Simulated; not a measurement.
# MgGeLi2, a composed functional: a self-consistent calculation at fixed positions

Program: an electronic-structure code (development build), plane waves with its own PAW datasets. The cell is a known structure type with other elements put in, at an estimated volume. It was generated, and needn't be a real material.

## Input

Lengths are in Å, energies in eV and positions fractional. Keys for the starting density, mixing and convergence are left out.

```yaml
crystal:
  lattice:
    - [0.0, 3.12127, 3.12127]
    - [3.12127, 0.0, 3.12127]
    - [3.12127, 3.12127, 0.0]
  atoms:
    - { symbol: Mg, position: [0.75, 0.75, 0.75] }
    - { symbol: Ge, position: [0.5, 0.5, 0.5] }
    - { symbol: Li, position: [0.0, 0.0, 0.0] }
    - { symbol: Li, position: [0.25, 0.25, 0.25] }
kpoints:
  mp_grid: { grid: [5, 5, 5], shift: [0.0, 0.0, 0.0] }
magnetization:
  spin_polarized: false
scf:
  occupations: { method: fermi_dirac }
  lower_state_search: "off"
hamiltonian:
  pseudopotentials: { kind: paw }
  xc: { exchange: { pbe: 0.89, rpw86: 0.11 }, correlation: lda }
basis:
  ecutwfc: 420
```

## Result

- Free energy: -6687.2772 eV per cell, -1671.8193 eV per atom (its zero depends on the PAW datasets)
- Energy extrapolated to zero smearing: -6687.2744 eV per cell
- Valence electrons: 30
- k-points at the start of the run: 10
- Spin: not polarised

Electrons near each atom are the smooth valence density's integral over a sphere (radii in Å: Mg 1.40, Ge 1.40, Li 1.40). The spheres may overlap, only waves up to 11 Å⁻¹ are summed, and the values aren't ionic charges.

| Atom | Electrons |
|---|---|
| Mg 1 | 9.05 |
| Ge 2 | 13.12 |
| Li 3 | 2.72 |
| Li 4 | 2.79 |

Long-wave Fourier components of the smooth valence density, as its integral over the cell times exp(-iG·r), in electrons:

| h k l | d, Å | Re | Im |
|---|---|---|---|
| 1 1 1 | 3.604 | -8.79 | -5.60 |
| 0 0 1 | 3.604 | -8.79 | 5.60 |
| 0 1 0 | 3.604 | -8.79 | 5.60 |
| 1 0 0 | 3.604 | -8.79 | 5.60 |
| 0 1 1 | 3.121 | 2.73 | 0.00 |
| 1 0 1 | 3.121 | 2.73 | 0.00 |
| 1 1 0 | 3.121 | 2.73 | 0.00 |
| 0 1 -1 | 2.207 | 17.0 | 0.00 |
| 1 0 -1 | 2.207 | 17.0 | 0.00 |
| 1 1 2 | 2.207 | 17.0 | 0.00 |
| 1 2 1 | 2.207 | 17.0 | 0.00 |
| 1 -1 0 | 2.207 | 17.0 | 0.00 |
| 2 1 1 | 2.207 | 17.0 | 0.00 |
| 0 2 1 | 1.882 | -5.39 | -4.08 |

This state isn't known to be the ground state.
